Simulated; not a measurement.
# K2AlI5, PBE: a self-consistent calculation at fixed positions

Program: an electronic-structure code (development build), plane waves with its own PAW datasets. The cell is a known structure type with other elements put in, at an estimated volume. It was generated, and needn't be a real material.

## Input

Lengths are in Å, energies in eV and positions fractional. Keys for the starting density, mixing and convergence are left out.

```yaml
crystal:
  lattice:
    - [7.708014, 0.0, 0.0]
    - [0.0, 7.708014, 0.0]
    - [0.0, 0.0, 4.779874]
  atoms:
    - { symbol: K, position: [0.0, 0.5, 0.5] }
    - { symbol: K, position: [0.5, 0.0, 0.5] }
    - { symbol: Al, position: [0.0, 0.0, 0.0] }
    - { symbol: I, position: [0.0, 0.0, 0.5] }
    - { symbol: I, position: [0.219, 0.219, 0.0] }
    - { symbol: I, position: [0.781, 0.219, 0.0] }
    - { symbol: I, position: [0.781, 0.781, 0.0] }
    - { symbol: I, position: [0.219, 0.781, 0.0] }
kpoints:
  mp_grid: { grid: [3, 3, 4], shift: [0.5, 0.5, 0.5] }
magnetization:
  spin_polarized: false
scf:
  occupations: { method: fermi_dirac }
  lower_state_search: "off"
hamiltonian:
  pseudopotentials: { kind: paw }
  xc: pbe
basis:
  ecutwfc: 420
```

## Result

- Free energy: -41180.7924 eV per cell, -5147.5990 eV per atom (its zero depends on the PAW datasets)
- Energy extrapolated to zero smearing: -41180.7924 eV per cell
- Valence electrons: 106
- k-points at the start of the run: 6
- Spin: not polarised

Electrons near each atom are the smooth valence density's integral over a sphere (radii in Å: K 1.40, Al 1.40, I 1.40). The spheres may overlap, only waves up to 11 Å⁻¹ are summed, and the values aren't ionic charges.

| Atom | Electrons |
|---|---|
| K 1 | 7.81 |
| K 2 | 7.81 |
| Al 3 | 3.39 |
| I 4 | 15.48 |
| I 5 | 15.30 |
| I 6 | 15.30 |
| I 7 | 15.30 |
| I 8 | 15.30 |

Long-wave Fourier components of the smooth valence density, as its integral over the cell times exp(-iG·r), in electrons:

| h k l | d, Å | Re | Im |
|---|---|---|---|
| 0 1 0 | 7.708 | 29.9 | 0.00 |
| 1 0 0 | 7.708 | 29.9 | 0.00 |
| 1 1 0 | 5.450 | 3.78 | 0.00 |
| 1 -1 0 | 5.450 | 3.78 | 0.00 |
| 0 0 1 | 4.780 | 28.8 | 0.00 |
| 0 1 1 | 4.062 | -1.67 | 0.00 |
| 0 1 -1 | 4.062 | -1.67 | 0.00 |
| 1 0 1 | 4.062 | -1.67 | 0.00 |
| 1 0 -1 | 4.062 | -1.67 | 0.00 |
| 0 2 0 | 3.854 | -19.9 | 0.00 |
| 2 0 0 | 3.854 | -19.9 | 0.00 |
| 1 1 1 | 3.594 | 2.50 | 0.00 |
| 1 1 -1 | 3.594 | 2.50 | 0.00 |
| 1 -1 1 | 3.594 | 2.50 | 0.00 |

This state isn't known to be the ground state.
